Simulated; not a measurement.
# Cd2O2, PBE: a self-consistent calculation at fixed positions

Program: an electronic-structure code (development build), plane waves with its own PAW datasets. The cell is a known structure type with other elements put in, then strained and with its atoms displaced. It was generated, and needn't be a real material.

## Input

Lengths are in Å, energies in eV and positions fractional. Keys for the starting density, mixing and convergence are left out.

```yaml
crystal:
  lattice:
    - [2.92472, 1.619352, -0.099123]
    - [3.057744, -1.847982, -0.039242]
    - [0.26729, 0.096925, -5.600217]
  atoms:
    - { symbol: Cd, position: [0.95053, 0.034569, 0.987179] }
    - { symbol: Cd, position: [0.542028, 0.501201, 0.490872] }
    - { symbol: O, position: [0.371221, 0.288381, 0.217469] }
    - { symbol: O, position: [0.736861, 0.65254, 0.829134] }
kpoints:
  mp_grid: { grid: [6, 6, 3], shift: [0.5, 0.5, 0.5] }
magnetization:
  spin_polarized: false
scf:
  occupations: { method: gaussian, width: 0.1455 }
  lower_state_search: "off"
hamiltonian:
  pseudopotentials: { kind: paw }
  xc: pbe
basis:
  ecutwfc: 420
```

## Result

- Free energy: -17641.6042 eV per cell, -4410.4011 eV per atom (its zero depends on the PAW datasets)
- Energy extrapolated to zero smearing: -17641.6042 eV per cell
- Valence electrons: 52
- k-points at the start of the run: 54
- Spin: not polarised

Electrons near each atom are the smooth valence density's integral over a sphere (radii in Å: Cd 1.40, O 0.95). The spheres may overlap, only waves up to 11 Å⁻¹ are summed, and the values aren't ionic charges.

| Atom | Electrons |
|---|---|
| Cd 1 | 18.99 |
| Cd 2 | 18.80 |
| O 3 | 5.63 |
| O 4 | 5.61 |

Long-wave Fourier components of the smooth valence density, as its integral over the cell times exp(-iG·r), in electrons:

| h k l | d, Å | Re | Im |
|---|---|---|---|
| 0 0 1 | 5.590 | 3.85 | -0.16 |
| 0 1 0 | 3.098 | -4.04 | -3.55 |
| 1 1 0 | 2.978 | 20.3 | -1.43 |
| 1 0 0 | 2.893 | -3.52 | 8.61 |
| 0 0 2 | 2.795 | 19.0 | 5.41 |
| 0 1 1 | 2.714 | 16.6 | -1.41 |
| 1 1 1 | 2.711 | 3.99 | 3.65 |
| 0 1 -1 | 2.705 | 30.1 | -2.53 |
| 1 0 1 | 2.643 | 16.2 | 5.96 |
| 1 1 -1 | 2.552 | -6.66 | 4.04 |
| 1 0 -1 | 2.502 | 28.0 | -2.10 |
| 1 1 2 | 2.116 | 25.3 | -1.82 |
| 1 0 2 | 2.081 | -2.36 | 6.93 |
| 0 1 2 | 2.079 | -1.65 | -1.37 |

This state isn't known to be the ground state.
